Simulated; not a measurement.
# Cl6Br2SbMo3, r2SCAN: a self-consistent calculation at fixed positions

Program: an electronic-structure code (development build), plane waves with its own PAW datasets. The cell is a known structure type with other elements put in, then strained and with its atoms displaced. It was generated, and needn't be a real material.

## Input

Lengths are in Å, energies in eV and positions fractional. Keys for the starting density, mixing and convergence are left out.

```yaml
crystal:
  lattice:
    - [6.667114, -0.112738, 0.060288]
    - [0.927939, 6.634507, 0.09145]
    - [0.947395, 0.193725, 6.886281]
  atoms:
    - { symbol: Cl, position: [0.714408, 0.692491, 0.439593] }
    - { symbol: Cl, position: [0.292761, 0.303275, 0.557169] }
    - { symbol: Cl, position: [0.851481, 0.220367, 0.491938] }
    - { symbol: Cl, position: [0.14393, 0.775805, 0.503025] }
    - { symbol: Br, position: [0.49156, 0.241257, 0.910281] }
    - { symbol: Br, position: [0.514155, 0.761639, 0.087234] }
    - { symbol: Sb, position: [0.004612, 0.497598, 0.505489] }
    - { symbol: Mo, position: [0.667441, 0.235375, 0.163448] }
    - { symbol: Mo, position: [0.33842, 0.774949, 0.831952] }
    - { symbol: Mo, position: [0.000224, 0.984635, 0.994272] }
    - { symbol: Cl, position: [0.093956, 0.476955, 0.200613] }
    - { symbol: Cl, position: [0.89923, 0.530765, 0.805098] }
kpoints:
  mp_grid: { grid: [3, 3, 3], shift: [0.0, 0.0, 0.5] }
magnetization:
  spin_polarized: false
scf:
  occupations: { method: cold, width: 0.0449 }
  lower_state_search: "off"
hamiltonian:
  pseudopotentials: { kind: paw }
  xc: r2scan
basis:
  ecutwfc: 500
```

## Result

- Free energy: -33479.2998 eV per cell, -2789.9417 eV per atom (its zero depends on the PAW datasets)
- Energy extrapolated to zero smearing: -33479.2988 eV per cell
- Valence electrons: 113
- k-points at the start of the run: 14
- Spin: not polarised

Electrons near each atom are the smooth valence density's integral over a sphere (radii in Å: Cl 1.28, Br 1.40, Sb 1.40, Mo 1.40). The spheres may overlap, only waves up to 11 Å⁻¹ are summed, and the values aren't ionic charges.

| Atom | Electrons |
|---|---|
| Cl 1 | 6.34 |
| Cl 2 | 6.35 |
| Cl 3 | 6.37 |
| Cl 4 | 6.41 |
| Br 5 | 6.27 |
| Br 6 | 6.27 |
| Sb 7 | 14.17 |
| Mo 8 | 12.49 |
| Mo 9 | 12.53 |
| Mo 10 | 12.25 |
| Cl 11 | 6.45 |
| Cl 12 | 6.45 |

Long-wave Fourier components of the smooth valence density, as its integral over the cell times exp(-iG·r), in electrons:

| h k l | d, Å | Re | Im |
|---|---|---|---|
| 0 0 1 | 6.874 | 1.93 | 0.75 |
| 0 1 0 | 6.644 | -11.1 | 1.14 |
| 1 0 0 | 6.555 | 15.3 | 0.43 |
| 1 0 1 | 5.111 | -1.61 | 0.83 |
| 1 1 0 | 4.959 | 5.89 | 0.68 |
| 0 1 1 | 4.884 | 11.0 | 1.84 |
| 0 1 -1 | 4.678 | 33.9 | 0.34 |
| 1 0 -1 | 4.446 | -29.3 | 0.75 |
| 1 -1 0 | 4.420 | -23.6 | -1.46 |
| 1 1 1 | 4.312 | 32.3 | -0.19 |
| 1 -1 1 | 3.832 | 10.3 | -1.41 |
| 1 1 -1 | 3.783 | 15.3 | 0.43 |
| 1 -1 -1 | 3.613 | 2.30 | -1.42 |
| 0 0 2 | 3.437 | 21.0 | 0.42 |

This state isn't known to be the ground state.
